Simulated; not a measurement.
# Y2Al3B2, r2SCAN: a self-consistent calculation at fixed positions

Program: an electronic-structure code (development build), plane waves with its own PAW datasets. The cell is a known structure type with other elements put in, at an estimated volume. It was generated, and needn't be a real material.

## Input

Lengths are in Å, energies in eV and positions fractional. Keys for the starting density, mixing and convergence are left out.

```yaml
crystal:
  lattice:
    - [0.0, 3.867931, 0.0]
    - [4.897935, -1.933965, 0.0]
    - [1.24928, 0.0, -6.218144]
  atoms:
    - { symbol: "Y", position: [0.6202, 0.2404, 0.677] }
    - { symbol: "Y", position: [0.3798, 0.7596, 0.323] }
    - { symbol: Al, position: [0.3058, 0.6116, 0.8658] }
    - { symbol: Al, position: [0.6942, 0.3884, 0.1342] }
    - { symbol: Al, position: [0.0, 0.0, 0.0] }
    - { symbol: B, position: [0.0931, 0.1862, 0.3597] }
    - { symbol: B, position: [0.9069, 0.8138, 0.6403] }
kpoints:
  mp_grid: { grid: [5, 4, 3], shift: [0.5, 0.0, 0.5] }
magnetization:
  spin_polarized: false
scf:
  occupations: { method: fermi_dirac }
  lower_state_search: "off"
hamiltonian:
  pseudopotentials: { kind: paw }
  xc: r2scan
basis:
  ecutwfc: 500
```

## Result

- Free energy: -9655.2617 eV per cell, -1379.3231 eV per atom (its zero depends on the PAW datasets)
- Energy extrapolated to zero smearing: -9655.2093 eV per cell
- Valence electrons: 37
- k-points at the start of the run: 31
- Spin: not polarised

Electrons near each atom are the smooth valence density's integral over a sphere (radii in Å: Y 1.40, Al 1.40, B 1.15). The spheres may overlap, only waves up to 11 Å⁻¹ are summed, and the values aren't ionic charges.

| Atom | Electrons |
|---|---|
| Y 1 | 8.97 |
| Y 2 | 8.97 |
| Al 3 | 2.18 |
| Al 4 | 2.18 |
| Al 5 | 2.17 |
| B 6 | 2.48 |
| B 7 | 2.48 |

Long-wave Fourier components of the smooth valence density, as its integral over the cell times exp(-iG·r), in electrons:

| h k l | d, Å | Re | Im |
|---|---|---|---|
| 0 0 1 | 6.218 | -6.29 | 0.00 |
| 0 1 0 | 4.802 | 1.85 | 0.00 |
| 0 1 1 | 4.224 | 7.40 | 0.00 |
| 1 0 0 | 3.588 | -5.97 | 0.00 |
| 1 -1 0 | 3.588 | -5.98 | 0.00 |
| 0 1 -1 | 3.483 | -8.99 | 0.00 |
| 1 0 1 | 3.212 | -4.97 | 0.00 |
| 1 -1 -1 | 3.212 | -4.97 | 0.00 |
| 0 0 2 | 3.109 | -6.81 | 0.00 |
| 1 0 -1 | 3.013 | 9.13 | 0.00 |
| 1 -1 1 | 3.013 | 9.13 | 0.00 |
| 0 1 2 | 2.882 | -6.12 | 0.00 |
| 1 1 0 | 2.466 | 5.02 | 0.00 |
| 1 -2 0 | 2.466 | 5.03 | 0.00 |

This state isn't known to be the ground state.
